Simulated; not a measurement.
# Pr2Pd2K2O6, BLYP: a self-consistent calculation at fixed positions

Program: an electronic-structure code (development build), plane waves with its own PAW datasets. The cell is strained, with displaced atoms. It was generated, and needn't be a real material.

## Input

Lengths are in Å, energies in eV and positions fractional. Keys for the starting density, mixing and convergence are left out.

```yaml
crystal:
  lattice:
    - [0.043446, 4.114925, 0.048781]
    - [6.815068, -1.984668, -0.041997]
    - [2.010301, -0.066674, -7.100867]
  atoms:
    - { symbol: Pr, position: [0.62449, 0.315172, 0.907426] }
    - { symbol: Pr, position: [0.358385, 0.691065, 0.081225] }
    - { symbol: Pd, position: [0.997804, 0.999022, 0.232167] }
    - { symbol: Pd, position: [0.003267, 0.001026, 0.788559] }
    - { symbol: K, position: [0.343268, 0.717082, 0.589032] }
    - { symbol: K, position: [0.648246, 0.283217, 0.428171] }
    - { symbol: O, position: [0.854431, 0.662091, 0.847434] }
    - { symbol: O, position: [0.164031, 0.325724, 0.151987] }
    - { symbol: O, position: [0.48617, 0.982581, 0.795587] }
    - { symbol: O, position: [0.517733, 0.010222, 0.225597] }
    - { symbol: O, position: [0.125828, 0.30062, 0.717553] }
    - { symbol: O, position: [0.80559, 0.694279, 0.268056] }
kpoints:
  mp_grid: { grid: [5, 3, 3], shift: [0.5, 0.5, 0.0] }
magnetization:
  spin_polarized: false
scf:
  occupations: { method: fermi_dirac }
  lower_state_search: "off"
hamiltonian:
  pseudopotentials: { kind: paw }
  xc: blyp
basis:
  ecutwfc: 420
```

## Result

- Free energy: -34394.5347 eV per cell, -2866.2112 eV per atom (its zero depends on the PAW datasets)
- Energy extrapolated to zero smearing: -34394.0842 eV per cell
- Valence electrons: 116
- k-points at the start of the run: 23
- Spin: not polarised

Electrons near each atom are the smooth valence density's integral over a sphere (radii in Å: Pr 1.40, Pd 1.40, K 1.40, O 0.95). The spheres may overlap, only waves up to 11 Å⁻¹ are summed, and the values aren't ionic charges.

| Atom | Electrons |
|---|---|
| Pr 1 | 10.35 |
| Pr 2 | 10.37 |
| Pd 3 | 17.45 |
| Pd 4 | 17.51 |
| K 5 | 7.89 |
| K 6 | 7.89 |
| O 7 | 5.60 |
| O 8 | 5.58 |
| O 9 | 5.66 |
| O 10 | 5.64 |
| O 11 | 5.63 |
| O 12 | 5.62 |

Long-wave Fourier components of the smooth valence density, as its integral over the cell times exp(-iG·r), in electrons:

| h k l | d, Å | Re | Im |
|---|---|---|---|
| 0 0 1 | 7.094 | 17.9 | 0.76 |
| 0 1 0 | 6.572 | 23.4 | 0.13 |
| 0 1 1 | 5.660 | 5.77 | 0.08 |
| 0 1 -1 | 4.271 | -1.44 | 2.22 |
| 1 0 0 | 3.956 | 11.2 | 0.14 |
| 1 -1 0 | 3.896 | 13.0 | 0.39 |
| 1 -1 -1 | 3.576 | 3.41 | 2.16 |
| 0 1 2 | 3.557 | -22.3 | 3.47 |
| 0 0 2 | 3.547 | -33.1 | 3.28 |
| 1 0 1 | 3.546 | 4.86 | 0.44 |
| 1 0 -1 | 3.371 | 0.59 | -2.00 |
| 0 2 1 | 3.354 | 2.88 | -0.96 |
| 0 2 0 | 3.286 | 2.77 | 0.20 |
| 1 -1 1 | 3.273 | 7.83 | -2.98 |

This state isn't known to be the ground state.
